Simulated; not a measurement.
# IrRb2Na3N6, PBE with spin-orbit coupling: a self-consistent calculation at fixed positions

Program: an electronic-structure code (development build), plane waves with its own PAW datasets. The cell is a known structure type with other elements put in, then strained and with its atoms displaced. It was generated, and needn't be a real material.

## Input

Lengths are in Å, energies in eV and positions fractional. Keys for the starting density, mixing and convergence are left out.

```yaml
crystal:
  lattice:
    - [3.070667, 5.28243, -0.020822]
    - [3.052567, -5.271952, 0.00681]
    - [2.112075, 0.018696, -5.76664]
  atoms:
    - { symbol: Ir, position: [0.981543, 0.990878, 0.008091] }
    - { symbol: Rb, position: [0.635039, 0.307461, 0.013469] }
    - { symbol: Rb, position: [0.332206, 0.649964, 0.996011] }
    - { symbol: Na, position: [0.483132, 0.441981, 0.530969] }
    - { symbol: Na, position: [0.771499, 0.146329, 0.511485] }
    - { symbol: Na, position: [0.195555, 0.833349, 0.515696] }
    - { symbol: "N", position: [0.621209, 0.913612, 0.218274] }
    - { symbol: "N", position: [0.030987, 0.329724, 0.760403] }
    - { symbol: "N", position: [0.340006, 0.07293, 0.802074] }
    - { symbol: "N", position: [0.964984, 0.672989, 0.186677] }
    - { symbol: "N", position: [0.779768, 0.817671, 0.814223] }
    - { symbol: "N", position: [0.134881, 0.153205, 0.256821] }
kpoints:
  mp_grid: { grid: [4, 4, 3], shift: [0.0, 0.0, 0.5] }
magnetization:
  noncollinear: true
  spin_orbit: true
scf:
  occupations: { method: fermi_dirac }
hamiltonian:
  pseudopotentials: { kind: paw_fr }
  xc: pbe
basis:
  ecutwfc: 420
```

## Result

- Free energy: -25252.3133 eV per cell, -2104.3594 eV per atom (its zero depends on the PAW datasets)
- Energy extrapolated to zero smearing: -25252.1038 eV per cell
- Valence electrons: 92
- k-points at the start of the run: 26
- Spin: spinor wavefunctions, with every site's spin moment under 0.01 μB

Electrons near each atom are the smooth valence density's integral over a sphere (radii in Å: Ir 1.40, Rb 1.40, Na 1.40, N 1.02). The spheres may overlap, only waves up to 11 Å⁻¹ are summed, and the values aren't ionic charges.

| Atom | Electrons |
|---|---|
| Ir 1 | 16.27 |
| Rb 2 | 7.66 |
| Rb 3 | 7.68 |
| Na 4 | 8.36 |
| Na 5 | 8.37 |
| Na 6 | 8.29 |
| N 7 | 4.56 |
| N 8 | 4.50 |
| N 9 | 4.64 |
| N 10 | 4.59 |
| N 11 | 4.66 |
| N 12 | 4.53 |

Long-wave Fourier components of the smooth valence density, as its integral over the cell times exp(-iG·r), in electrons:

| h k l | d, Å | Re | Im |
|---|---|---|---|
| 0 0 1 | 5.762 | 10.5 | 1.63 |
| 1 -1 0 | 5.277 | 9.40 | 0.01 |
| 1 0 0 | 5.049 | 8.67 | 0.72 |
| 0 1 0 | 5.043 | 16.7 | -1.61 |
| 1 0 1 | 4.551 | 12.2 | 0.24 |
| 0 1 1 | 4.531 | 11.2 | 2.63 |
| 1 -1 1 | 3.902 | 10.3 | 1.66 |
| 1 -1 -1 | 3.881 | 10.5 | 1.49 |
| 0 1 -1 | 3.330 | 2.71 | 6.20 |
| 1 0 -1 | 3.325 | 7.48 | 4.52 |
| 1 1 1 | 3.022 | -2.36 | -0.02 |
| 2 -1 0 | 3.002 | -2.84 | 1.89 |
| 1 -2 0 | 2.998 | 0.30 | 3.05 |
| 1 0 2 | 2.917 | -1.30 | 0.69 |

A later search on this cell and these settings reached a state 81 meV per atom lower, so the state above isn't the ground state.
